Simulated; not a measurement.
# F6MgPd, PBE: a self-consistent calculation at fixed positions

Program: an electronic-structure code (development build), plane waves with its own PAW datasets. The cell matches entry 1537398 of the Crystallography Open Database, at 1.020 times its volume per atom.

## Input

Lengths are in Å, energies in eV and positions fractional. Keys for the starting density, mixing and convergence are left out.

```yaml
crystal:
  lattice:
    - [2.506274, 4.340987, 0.0]
    - [-2.506274, 4.340987, 0.0]
    - [0.0, -2.893991, 4.522697]
  atoms:
    - { symbol: F, position: [0.244, 0.624, 0.775] }
    - { symbol: F, position: [0.907, 0.244, 0.775] }
    - { symbol: F, position: [0.624, 0.907, 0.775] }
    - { symbol: F, position: [0.756, 0.376, 0.225] }
    - { symbol: F, position: [0.093, 0.756, 0.225] }
    - { symbol: F, position: [0.376, 0.093, 0.225] }
    - { symbol: Mg, position: [0.5, 0.5, 0.5] }
    - { symbol: Pd, position: [0.0, 0.0, 0.0] }
kpoints:
  mp_grid: { grid: [4, 4, 4], shift: [0.0, 0.0, 0.0] }
magnetization:
  spin_polarized: false
scf:
  occupations: { method: fermi_dirac }
  lower_state_search: "off"
hamiltonian:
  pseudopotentials: { kind: paw }
  xc: pbe
basis:
  ecutwfc: 420
```

## Result

- Free energy: -13746.6616 eV per cell, -1718.3327 eV per atom (its zero depends on the PAW datasets)
- Energy extrapolated to zero smearing: -13746.6616 eV per cell
- Valence electrons: 70
- k-points at the start of the run: 14
- Spin: not polarised

Electrons near each atom are the smooth valence density's integral over a sphere (radii in Å: F 0.96, Mg 1.40, Pd 1.40). The spheres may overlap, only waves up to 11 Å⁻¹ are summed, and the values aren't ionic charges.

| Atom | Electrons |
|---|---|
| F 1 | 6.75 |
| F 2 | 6.75 |
| F 3 | 6.75 |
| F 4 | 6.75 |
| F 5 | 6.75 |
| F 6 | 6.75 |
| Mg 7 | 9.25 |
| Pd 8 | 18.70 |

Long-wave Fourier components of the smooth valence density, as its integral over the cell times exp(-iG·r), in electrons:

| h k l | d, Å | Re | Im |
|---|---|---|---|
| 0 0 1 | 4.523 | 12.1 | 0.00 |
| 1 0 0 | 4.135 | 7.77 | 0.00 |
| 1 1 -1 | 4.135 | 7.77 | 0.00 |
| 0 1 0 | 4.135 | 7.77 | 0.00 |
| 1 0 -1 | 3.656 | 23.6 | 0.00 |
| 0 1 -1 | 3.656 | 23.6 | 0.00 |
| 1 1 0 | 3.656 | 23.6 | 0.00 |
| 0 1 1 | 2.673 | 14.6 | 0.00 |
| 1 0 1 | 2.673 | 14.6 | 0.00 |
| 1 1 -2 | 2.673 | 14.6 | 0.00 |
| 2 1 -1 | 2.506 | 2.07 | 0.00 |
| 1 -1 0 | 2.506 | 2.07 | 0.00 |
| 1 2 -1 | 2.506 | 2.07 | 0.00 |
| 0 1 -2 | 2.301 | 1.88 | 0.00 |

This state isn't known to be the ground state.
